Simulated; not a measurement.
# O10La3Re2, PBE: a self-consistent calculation at fixed positions

Program: an electronic-structure code (development build), plane waves with its own PAW datasets. The cell matches entry 1530887 of the Crystallography Open Database, at 0.982 times its volume per atom.

## Input

Lengths are in Å, energies in eV and positions fractional. Keys for the starting density, mixing and convergence are left out.

```yaml
crystal:
  lattice:
    - [3.926356, 3.908963, 0.0]
    - [3.926356, -3.908963, 0.0]
    - [3.037681, 0.0, -6.385832]
  atoms:
    - { symbol: O, position: [0.6754, 0.6754, 0.5267] }
    - { symbol: O, position: [0.3246, 0.3246, 0.4733] }
    - { symbol: O, position: [0.9037, 0.9037, 0.7189] }
    - { symbol: O, position: [0.0963, 0.0963, 0.2811] }
    - { symbol: La, position: [0.25651, 0.74349, 0.5] }
    - { symbol: La, position: [0.74349, 0.25651, 0.5] }
    - { symbol: O, position: [0.4013, 0.8717, 0.7878] }
    - { symbol: O, position: [0.1283, 0.5987, 0.2122] }
    - { symbol: O, position: [0.5987, 0.1283, 0.2122] }
    - { symbol: O, position: [0.8717, 0.4013, 0.7878] }
    - { symbol: La, position: [0.0, 0.0, 0.0] }
    - { symbol: Re, position: [0.63546, 0.63546, 0.82572] }
    - { symbol: Re, position: [0.36454, 0.36454, 0.17428] }
    - { symbol: O, position: [0.6455, 0.6455, 0.0978] }
    - { symbol: O, position: [0.3545, 0.3545, 0.9022] }
kpoints:
  mp_grid: { grid: [4, 4, 3], shift: [0.5, 0.5, 0.0] }
magnetization:
  spin_polarized: false
scf:
  occupations: { method: fermi_dirac }
  lower_state_search: "off"
hamiltonian:
  pseudopotentials: { kind: paw }
  xc: pbe
basis:
  ecutwfc: 420
```

## Result

- Free energy: -46175.1659 eV per cell, -3078.3444 eV per atom (its zero depends on the PAW datasets)
- Energy extrapolated to zero smearing: -46175.1041 eV per cell
- Valence electrons: 123
- k-points at the start of the run: 16
- Spin: not polarised

Electrons near each atom are the smooth valence density's integral over a sphere (radii in Å: O 0.95, La 1.40, Re 1.40). The spheres may overlap, only waves up to 11 Å⁻¹ are summed, and the values aren't ionic charges.

| Atom | Electrons |
|---|---|
| O 1 | 5.73 |
| O 2 | 5.73 |
| O 3 | 5.81 |
| O 4 | 5.81 |
| La 5 | 8.22 |
| La 6 | 8.22 |
| O 7 | 5.75 |
| O 8 | 5.75 |
| O 9 | 5.75 |
| O 10 | 5.75 |
| La 11 | 8.19 |
| Re 12 | 14.90 |
| Re 13 | 14.90 |
| O 14 | 5.75 |
| O 15 | 5.75 |

Long-wave Fourier components of the smooth valence density, as its integral over the cell times exp(-iG·r), in electrons:

| h k l | d, Å | Re | Im |
|---|---|---|---|
| 0 0 1 | 6.386 | 4.31 | 0.00 |
| 0 1 0 | 5.252 | -12.7 | 0.00 |
| 1 0 0 | 5.252 | -12.7 | 0.00 |
| 0 1 1 | 4.891 | -21.3 | 0.00 |
| 1 0 1 | 4.891 | -21.3 | 0.00 |
| 1 -1 0 | 3.909 | 25.1 | 0.00 |
| 1 1 1 | 3.889 | 19.2 | 0.00 |
| 1 1 0 | 3.546 | 5.48 | 0.00 |
| 0 1 -1 | 3.541 | 13.8 | 0.00 |
| 1 0 -1 | 3.541 | 13.8 | 0.00 |
| 1 -1 -1 | 3.334 | 14.3 | 0.00 |
| 1 -1 1 | 3.334 | 14.3 | 0.00 |
| 0 1 2 | 3.221 | -0.86 | 0.00 |
| 1 0 2 | 3.221 | -0.86 | 0.00 |

This state isn't known to be the ground state.
